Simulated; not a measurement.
# Mo6S8, PBE: a self-consistent calculation at fixed positions

Program: an electronic-structure code (development build), plane waves with its own PAW datasets. The cell is strained, with displaced atoms. It was generated, and needn't be a real material.

## Input

Lengths are in Å, energies in eV and positions fractional. Keys for the starting density, mixing and convergence are left out.

```yaml
crystal:
  lattice:
    - [4.72255, 2.670353, 3.705019]
    - [-4.788754, 2.697958, 3.768777]
    - [-0.009196, -5.403424, 3.762611]
  atoms:
    - { symbol: Mo, position: [0.20436, 0.416207, 0.555884] }
    - { symbol: Mo, position: [0.547377, 0.216011, 0.398175] }
    - { symbol: Mo, position: [0.395381, 0.549107, 0.21442] }
    - { symbol: Mo, position: [0.799361, 0.592395, 0.442177] }
    - { symbol: Mo, position: [0.44727, 0.798786, 0.59451] }
    - { symbol: Mo, position: [0.597052, 0.439514, 0.793889] }
    - { symbol: S, position: [0.215904, 0.216245, 0.23006] }
    - { symbol: S, position: [0.768728, 0.777543, 0.78084] }
    - { symbol: S, position: [0.382141, 0.13826, 0.737508] }
    - { symbol: S, position: [0.741506, 0.383401, 0.14475] }
    - { symbol: S, position: [0.126573, 0.748985, 0.383643] }
    - { symbol: S, position: [0.604712, 0.867787, 0.264828] }
    - { symbol: S, position: [0.269938, 0.61079, 0.873835] }
    - { symbol: S, position: [0.872343, 0.264462, 0.603252] }
kpoints:
  mp_grid: { grid: [3, 3, 3], shift: [0.0, 0.5, 0.5] }
magnetization:
  spin_polarized: false
scf:
  occupations: { method: fermi_dirac }
  lower_state_search: "off"
hamiltonian:
  pseudopotentials: { kind: paw }
  xc: pbe
basis:
  ecutwfc: 420
```

## Result

- Free energy: -36961.5254 eV per cell, -2640.1090 eV per atom (its zero depends on the PAW datasets)
- Energy extrapolated to zero smearing: -36961.3843 eV per cell
- Valence electrons: 132
- k-points at the start of the run: 14
- Spin: not polarised

Electrons near each atom are the smooth valence density's integral over a sphere (radii in Å: Mo 1.40, S 1.32). The spheres may overlap, only waves up to 11 Å⁻¹ are summed, and the values aren't ionic charges.

| Atom | Electrons |
|---|---|
| Mo 1 | 12.74 |
| Mo 2 | 12.77 |
| Mo 3 | 12.72 |
| Mo 4 | 12.73 |
| Mo 5 | 12.69 |
| Mo 6 | 12.66 |
| S 7 | 5.35 |
| S 8 | 5.33 |
| S 9 | 5.44 |
| S 10 | 5.49 |
| S 11 | 5.45 |
| S 12 | 5.43 |
| S 13 | 5.47 |
| S 14 | 5.47 |

Long-wave Fourier components of the smooth valence density, as its integral over the cell times exp(-iG·r), in electrons:

| h k l | d, Å | Re | Im |
|---|---|---|---|
| 0 1 0 | 6.661 | -36.9 | -0.76 |
| 0 0 1 | 6.584 | -36.9 | -1.50 |
| 1 0 0 | 6.566 | -35.4 | -1.12 |
| 1 -1 0 | 4.755 | 2.99 | -0.57 |
| 0 1 -1 | 4.702 | 5.41 | -0.72 |
| 1 0 -1 | 4.678 | 3.99 | 0.87 |
| 0 1 1 | 4.663 | 1.78 | 0.29 |
| 1 0 1 | 4.620 | 0.48 | 0.03 |
| 1 1 0 | 4.600 | 1.09 | 0.77 |
| 1 -1 -1 | 3.861 | 9.83 | 0.20 |
| 1 -1 1 | 3.849 | 8.17 | 0.30 |
| 1 1 -1 | 3.797 | 8.13 | 0.80 |
| 1 1 1 | 3.745 | 23.5 | -0.16 |
| 0 2 0 | 3.330 | -5.54 | 2.27 |

This state isn't known to be the ground state.
